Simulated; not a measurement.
# As2Sb2N8, revPBE: a self-consistent calculation at fixed positions

Program: an electronic-structure code (development build), plane waves with its own PAW datasets. The cell is a known structure type with other elements put in, then strained and with its atoms displaced. It was generated, and needn't be a real material.

## Input

Lengths are in Å, energies in eV and positions fractional. Keys for the starting density, mixing and convergence are left out.

```yaml
crystal:
  lattice:
    - [4.953226, -0.118002, -0.109348]
    - [-0.170456, 6.957085, 0.170847]
    - [-0.460342, 0.138766, 5.42583]
  atoms:
    - { symbol: As, position: [0.713338, 0.245839, 0.118164] }
    - { symbol: As, position: [0.2824, 0.750261, 0.897322] }
    - { symbol: Sb, position: [0.21503, 0.24755, 0.675215] }
    - { symbol: Sb, position: [0.794462, 0.752111, 0.32484] }
    - { symbol: "N", position: [0.829491, 0.24755, 0.821428] }
    - { symbol: "N", position: [0.165021, 0.749378, 0.183644] }
    - { symbol: "N", position: [0.371362, 0.251442, 0.045115] }
    - { symbol: "N", position: [0.627173, 0.746079, 0.958972] }
    - { symbol: "N", position: [0.819212, 0.059457, 0.274463] }
    - { symbol: "N", position: [0.18881, 0.566088, 0.702773] }
    - { symbol: "N", position: [0.190624, 0.931866, 0.708542] }
    - { symbol: "N", position: [0.808882, 0.437808, 0.280363] }
kpoints:
  mp_grid: { grid: [4, 3, 4], shift: [0.5, 0.5, 0.0] }
magnetization:
  spin_polarized: false
scf:
  occupations: { method: fermi_dirac }
  lower_state_search: "off"
hamiltonian:
  pseudopotentials: { kind: paw }
  xc: revpbe
basis:
  ecutwfc: 420
```

## Result

- Free energy: -25761.4038 eV per cell, -2146.7836 eV per atom (its zero depends on the PAW datasets)
- Energy extrapolated to zero smearing: -25761.2080 eV per cell
- Valence electrons: 100
- k-points at the start of the run: 24
- Spin: not polarised

Electrons near each atom are the smooth valence density's integral over a sphere (radii in Å: As 1.40, Sb 1.40, N 1.02). The spheres may overlap, only waves up to 11 Å⁻¹ are summed, and the values aren't ionic charges.

| Atom | Electrons |
|---|---|
| As 1 | 16.89 |
| As 2 | 16.68 |
| Sb 3 | 13.06 |
| Sb 4 | 13.15 |
| N 5 | 4.76 |
| N 6 | 4.89 |
| N 7 | 4.92 |
| N 8 | 4.90 |
| N 9 | 5.06 |
| N 10 | 4.78 |
| N 11 | 4.95 |
| N 12 | 4.88 |

Long-wave Fourier components of the smooth valence density, as its integral over the cell times exp(-iG·r), in electrons:

| h k l | d, Å | Re | Im |
|---|---|---|---|
| 0 1 0 | 6.945 | 0.67 | 0.35 |
| 0 0 1 | 5.410 | 17.0 | -1.37 |
| 1 0 0 | 4.923 | 5.41 | -0.29 |
| 0 1 1 | 4.369 | 3.80 | 0.09 |
| 0 1 -1 | 4.174 | -3.13 | 0.39 |
| 1 -1 0 | 4.101 | -8.60 | -0.86 |
| 1 1 0 | 3.936 | 9.20 | 1.24 |
| 1 0 -1 | 3.847 | -49.3 | 0.74 |
| 0 2 0 | 3.473 | -45.3 | -0.66 |
| 1 -1 -1 | 3.466 | -11.4 | 0.11 |
| 1 0 1 | 3.465 | 25.6 | -0.25 |
| 1 1 -1 | 3.273 | 10.3 | 0.64 |
| 1 -1 1 | 3.101 | -28.0 | 0.92 |
| 1 1 1 | 3.100 | 29.0 | -0.86 |

This state isn't known to be the ground state.
